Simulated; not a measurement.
# Gd4In2Ge4, LDA: a self-consistent calculation at fixed positions

Program: an electronic-structure code (development build), plane waves with its own PAW datasets. The cell matches entry 4000650 of the Crystallography Open Database, at 1.014 times its volume per atom.

## Input

Lengths are in Å, energies in eV and positions fractional. Keys for the starting density, mixing and convergence are left out.

```yaml
crystal:
  lattice:
    - [7.37225131, 0.0, 0.0]
    - [0.0, 7.37225131, 0.0]
    - [0.0, 0.0, 4.24853178]
  atoms:
    - { symbol: Gd, position: [0.17858, 0.67858, 0.5], spin: 7.0 }
    - { symbol: Gd, position: [0.32142, 0.17858, 0.5], spin: 7.0 }
    - { symbol: Gd, position: [0.82142, 0.32142, 0.5], spin: -7.0 }
    - { symbol: Gd, position: [0.67858, 0.82142, 0.5], spin: -7.0 }
    - { symbol: In, position: [0.0, 0.0, 0.0] }
    - { symbol: In, position: [0.5, 0.5, 0.0] }
    - { symbol: Ge, position: [0.37909, 0.87909, 0.0] }
    - { symbol: Ge, position: [0.12091, 0.37909, 0.0] }
    - { symbol: Ge, position: [0.62091, 0.12091, 0.0] }
    - { symbol: Ge, position: [0.87909, 0.62091, 0.0] }
kpoints:
  mp_grid: { grid: [3, 3, 4], shift: [0.0, 0.0, 0.0] }
magnetization:
  spin_polarized: true
scf:
  occupations: { method: fermi_dirac }
hamiltonian:
  pseudopotentials: { kind: paw }
  xc: lda
basis:
  ecutwfc: 420
```

## Result

- Free energy: -64292.6159 eV per cell, -6429.2616 eV per atom (its zero depends on the PAW datasets)
- Energy extrapolated to zero smearing: -64292.5107 eV per cell
- Valence electrons: 154
- k-points at the start of the run: 12
- Spin: collinear
- Total spin moment of the cell: about 0.0 μB

Electrons near each atom are the smooth valence density's integral over a sphere (radii in Å: Gd 1.40, In 1.40, Ge 1.40). The spheres may overlap, only waves up to 11 Å⁻¹ are summed, and the values aren't ionic charges. The spin moments are the program's own, from other spheres that don't overlap.

| Atom | Electrons | Spin moment, μB |
|---|---|---|
| Gd 1 | 15.76 | 6.92 |
| Gd 2 | 15.76 | 6.92 |
| Gd 3 | 15.76 | -6.92 |
| Gd 4 | 15.76 | -6.92 |
| In 5 | 11.47 | 0.00 |
| In 6 | 11.47 | 0.00 |
| Ge 7 | 13.11 | 0.00 |
| Ge 8 | 13.11 | 0.00 |
| Ge 9 | 13.11 | 0.00 |
| Ge 10 | 13.11 | 0.00 |

Long-wave Fourier components of the smooth valence density, as its integral over the cell times exp(-iG·r), in electrons:

| h k l | d, Å | Re | Im |
|---|---|---|---|
| 1 1 0 | 5.213 | -15.4 | 0.00 |
| 1 -1 0 | 5.213 | -15.4 | 0.00 |
| 0 0 1 | 4.248 | 11.9 | 0.00 |
| 0 2 0 | 3.686 | -10.4 | 0.00 |
| 2 0 0 | 3.686 | -10.4 | 0.00 |
| 1 2 0 | 3.297 | -3.36 | 0.00 |
| 1 -2 0 | 3.297 | 3.36 | 0.00 |
| 2 1 0 | 3.297 | 3.36 | 0.00 |
| 2 -1 0 | 3.297 | -3.36 | 0.00 |
| 1 1 1 | 3.293 | 3.35 | 0.00 |
| 1 1 -1 | 3.293 | 3.35 | 0.00 |
| 1 -1 1 | 3.293 | 3.35 | 0.00 |
| 1 -1 -1 | 3.293 | 3.35 | 0.00 |
| 0 2 1 | 2.784 | 40.1 | 0.00 |

This state isn't known to be the ground state.
